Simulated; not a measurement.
# YI, a composed functional: a self-consistent calculation at fixed positions

Program: an electronic-structure code (development build), plane waves with its own PAW datasets. The cell is a known structure type with other elements put in, at an estimated volume. It was generated, and needn't be a real material.

## Input

Lengths are in Å, energies in eV and positions fractional. Keys for the starting density, mixing and convergence are left out.

```yaml
crystal:
  lattice:
    - [0.0, 3.309718, 3.309718]
    - [3.309718, 0.0, 3.309718]
    - [3.309718, 3.309718, 0.0]
  atoms:
    - { symbol: "Y", position: [0.0, 0.0, 0.0] }
    - { symbol: I, position: [0.5, 0.5, 0.5] }
kpoints:
  mp_grid: { grid: [5, 5, 5], shift: [0.0, 0.0, 0.0] }
magnetization:
  spin_polarized: false
scf:
  occupations: { method: fermi_dirac }
  lower_state_search: "off"
hamiltonian:
  pseudopotentials: { kind: paw }
  xc: { exchange: r2scan, correlation: pbe }
basis:
  ecutwfc: 500
```

## Result

- Free energy: -11387.6039 eV per cell, -5693.8020 eV per atom (its zero depends on the PAW datasets)
- Energy extrapolated to zero smearing: -11387.5639 eV per cell
- Valence electrons: 28
- k-points at the start of the run: 10
- Spin: not polarised

Electrons near each atom are the smooth valence density's integral over a sphere (radii in Å: Y 1.40, I 1.40). The spheres may overlap, only waves up to 11 Å⁻¹ are summed, and the values aren't ionic charges.

| Atom | Electrons |
|---|---|
| Y 1 | 8.80 |
| I 2 | 15.11 |

Long-wave Fourier components of the smooth valence density, as its integral over the cell times exp(-iG·r), in electrons:

| h k l | d, Å | Re | Im |
|---|---|---|---|
| 0 0 1 | 3.822 | -5.47 | 0.00 |
| 0 1 0 | 3.822 | -5.47 | 0.00 |
| 1 0 0 | 3.822 | -5.47 | 0.00 |
| 1 1 1 | 3.822 | -5.47 | 0.00 |
| 0 1 1 | 3.310 | 16.6 | 0.00 |
| 1 0 1 | 3.310 | 16.6 | 0.00 |
| 1 1 0 | 3.310 | 16.6 | 0.00 |
| 0 1 -1 | 2.340 | 11.7 | 0.00 |
| 1 0 -1 | 2.340 | 11.7 | 0.00 |
| 1 1 2 | 2.340 | 11.7 | 0.00 |
| 1 2 1 | 2.340 | 11.7 | 0.00 |
| 1 -1 0 | 2.340 | 11.7 | 0.00 |
| 2 1 1 | 2.340 | 11.7 | 0.00 |
| 0 1 2 | 1.996 | -3.54 | 0.00 |

This state isn't known to be the ground state.
